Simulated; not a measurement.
# Cl8K2Au2, PBE: a self-consistent calculation at fixed positions

Program: an electronic-structure code (development build), plane waves with its own PAW datasets. The cell is a known structure type with other elements put in, then strained and with its atoms displaced. It was generated, and needn't be a real material.

## Input

Lengths are in Å, energies in eV and positions fractional. Keys for the starting density, mixing and convergence are left out.

```yaml
crystal:
  lattice:
    - [0.098883, 5.805698, 0.069247]
    - [1.359365, -2.808624, 6.167368]
    - [9.735199, 0.163521, 0.106327]
  atoms:
    - { symbol: Cl, position: [0.319703, 0.029558, 0.143686] }
    - { symbol: Cl, position: [0.783704, 0.966124, 0.34905] }
    - { symbol: Cl, position: [0.699169, 0.964719, 0.857371] }
    - { symbol: Cl, position: [0.210882, 0.03361, 0.652992] }
    - { symbol: K, position: [0.713421, 0.494013, 0.753346] }
    - { symbol: K, position: [0.267994, 0.473259, 0.272261] }
    - { symbol: Cl, position: [0.132405, 0.390093, 0.919659] }
    - { symbol: Cl, position: [0.313027, 0.628369, 0.568045] }
    - { symbol: Cl, position: [0.850003, 0.615762, 0.071281] }
    - { symbol: Cl, position: [0.708305, 0.374272, 0.444404] }
    - { symbol: Au, position: [0.0001, 0.989129, 0.004874] }
    - { symbol: Au, position: [0.499157, 0.006426, 0.519353] }
kpoints:
  mp_grid: { grid: [4, 3, 2], shift: [0.0, 0.0, 0.5] }
magnetization:
  spin_polarized: false
scf:
  occupations: { method: fermi_dirac }
  lower_state_search: "off"
hamiltonian:
  pseudopotentials: { kind: paw }
  xc: pbe
basis:
  ecutwfc: 420
```

## Result

- Free energy: -38020.7865 eV per cell, -3168.3989 eV per atom (its zero depends on the PAW datasets)
- Energy extrapolated to zero smearing: -38020.7860 eV per cell
- Valence electrons: 112
- k-points at the start of the run: 12
- Spin: not polarised

Electrons near each atom are the smooth valence density's integral over a sphere (radii in Å: Cl 1.28, K 1.40, Au 1.40). The spheres may overlap, only waves up to 11 Å⁻¹ are summed, and the values aren't ionic charges.

| Atom | Electrons |
|---|---|
| Cl 1 | 6.21 |
| Cl 2 | 6.15 |
| Cl 3 | 6.23 |
| Cl 4 | 6.31 |
| K 5 | 7.79 |
| K 6 | 7.78 |
| Cl 7 | 6.13 |
| Cl 8 | 6.21 |
| Cl 9 | 6.20 |
| Cl 10 | 6.23 |
| Au 11 | 17.89 |
| Au 12 | 18.01 |

Long-wave Fourier components of the smooth valence density, as its integral over the cell times exp(-iG·r), in electrons:

| h k l | d, Å | Re | Im |
|---|---|---|---|
| 0 0 1 | 9.467 | -0.72 | 2.52 |
| 0 1 0 | 6.185 | 24.3 | -0.60 |
| 0 1 1 | 5.833 | 0.78 | 3.01 |
| 1 0 0 | 5.300 | -0.54 | 0.69 |
| 1 -1 0 | 5.207 | 1.35 | -1.35 |
| 1 0 1 | 4.891 | 31.2 | -1.21 |
| 0 0 2 | 4.734 | 24.6 | -2.58 |
| 1 -1 -1 | 4.709 | 26.6 | 0.81 |
| 0 1 -1 | 4.703 | 1.35 | 1.52 |
| 1 -1 1 | 4.429 | 34.3 | -3.90 |
| 1 0 -1 | 4.397 | 39.3 | 3.64 |
| 0 1 2 | 4.266 | 32.9 | -4.63 |
| 1 0 2 | 3.771 | -11.8 | 4.65 |
| 1 -1 -2 | 3.636 | 13.1 | -4.57 |

This state isn't known to be the ground state.
